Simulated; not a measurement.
# TmK3O8V2, r2SCAN: a self-consistent calculation at fixed positions

Program: an electronic-structure code (development build), plane waves with its own PAW datasets. The cell is strained, with displaced atoms. It was generated, and needn't be a real material.

## Input

Lengths are in Å, energies in eV and positions fractional. Keys for the starting density, mixing and convergence are left out.

```yaml
crystal:
  lattice:
    - [5.94396342, 0.12272166, 0.0353184]
    - [-2.86570164, 5.06038649, -0.02281695]
    - [0.0456735, -0.00770181, 7.61855407]
  atoms:
    - { symbol: Tm, position: [0.99309498, 0.97732507, 0.49716933] }
    - { symbol: K, position: [0.65770115, 0.32042862, 0.70487521] }
    - { symbol: K, position: [0.33227882, 0.66694297, 0.29929482] }
    - { symbol: O, position: [0.66770618, 0.33536341, 0.03512696] }
    - { symbol: O, position: [0.3520794, 0.65823559, 0.96081633] }
    - { symbol: O, position: [0.16641729, 0.82226022, 0.66849581] }
    - { symbol: O, position: [0.18551594, 0.36215756, 0.66491501] }
    - { symbol: O, position: [0.63806531, 0.81969308, 0.68429165] }
    - { symbol: O, position: [0.8449287, 0.18536921, 0.3264181] }
    - { symbol: O, position: [0.38507455, 0.19543855, 0.33455597] }
    - { symbol: O, position: [0.82926992, 0.65982837, 0.34497341] }
    - { symbol: V, position: [0.67096354, 0.34238306, 0.23961743] }
    - { symbol: V, position: [0.34346673, 0.67402302, 0.74352034] }
    - { symbol: K, position: [0.99797181, 0.01284372, 0.99631727] }
kpoints:
  mp_grid: { grid: [4, 4, 3], shift: [0.5, 0.5, 0.0] }
magnetization:
  spin_polarized: false
scf:
  occupations: { method: fermi_dirac }
  lower_state_search: standard
hamiltonian:
  pseudopotentials: { kind: paw }
  xc: r2scan
basis:
  ecutwfc: 500
```

## Result

- Free energy: -27947.7938 eV per cell, -1996.2710 eV per atom (its zero depends on the PAW datasets)
- Energy extrapolated to zero smearing: -27947.6062 eV per cell
- Valence electrons: 124
- k-points at the start of the run: 24
- Spin: not polarised

Electrons near each atom are the smooth valence density's integral over a sphere (radii in Å: Tm 1.40, K 1.40, O 0.95, V 1.40). The spheres may overlap, only waves up to 11 Å⁻¹ are summed, and the values aren't ionic charges.

| Atom | Electrons |
|---|---|
| Tm 1 | 21.06 |
| K 2 | 7.86 |
| K 3 | 7.85 |
| O 4 | 5.85 |
| O 5 | 5.73 |
| O 6 | 5.78 |
| O 7 | 5.75 |
| O 8 | 5.86 |
| O 9 | 5.70 |
| O 10 | 5.78 |
| O 11 | 5.78 |
| V 12 | 15.10 |
| V 13 | 15.38 |
| K 14 | 7.79 |

Long-wave Fourier components of the smooth valence density, as its integral over the cell times exp(-iG·r), in electrons:

| h k l | d, Å | Re | Im |
|---|---|---|---|
| 0 0 1 | 7.618 | -23.4 | 0.47 |
| 1 0 0 | 5.232 | 5.14 | 1.66 |
| 0 1 0 | 5.119 | 5.37 | 2.53 |
| 1 -1 0 | 5.048 | 7.65 | -0.73 |
| 1 0 1 | 4.332 | 0.31 | -0.91 |
| 1 0 -1 | 4.294 | -35.4 | 2.83 |
| 0 1 -1 | 4.253 | 2.00 | -5.16 |
| 0 1 1 | 4.244 | -34.4 | -3.06 |
| 1 -1 1 | 4.230 | -33.9 | 2.50 |
| 1 -1 -1 | 4.186 | 1.65 | 2.67 |
| 0 0 2 | 3.809 | -11.9 | 0.26 |
| 1 0 2 | 3.093 | 28.7 | 1.49 |
| 1 0 -2 | 3.066 | 28.8 | -0.85 |
| 0 1 -2 | 3.059 | 28.6 | 0.15 |

This state isn't known to be the ground state.
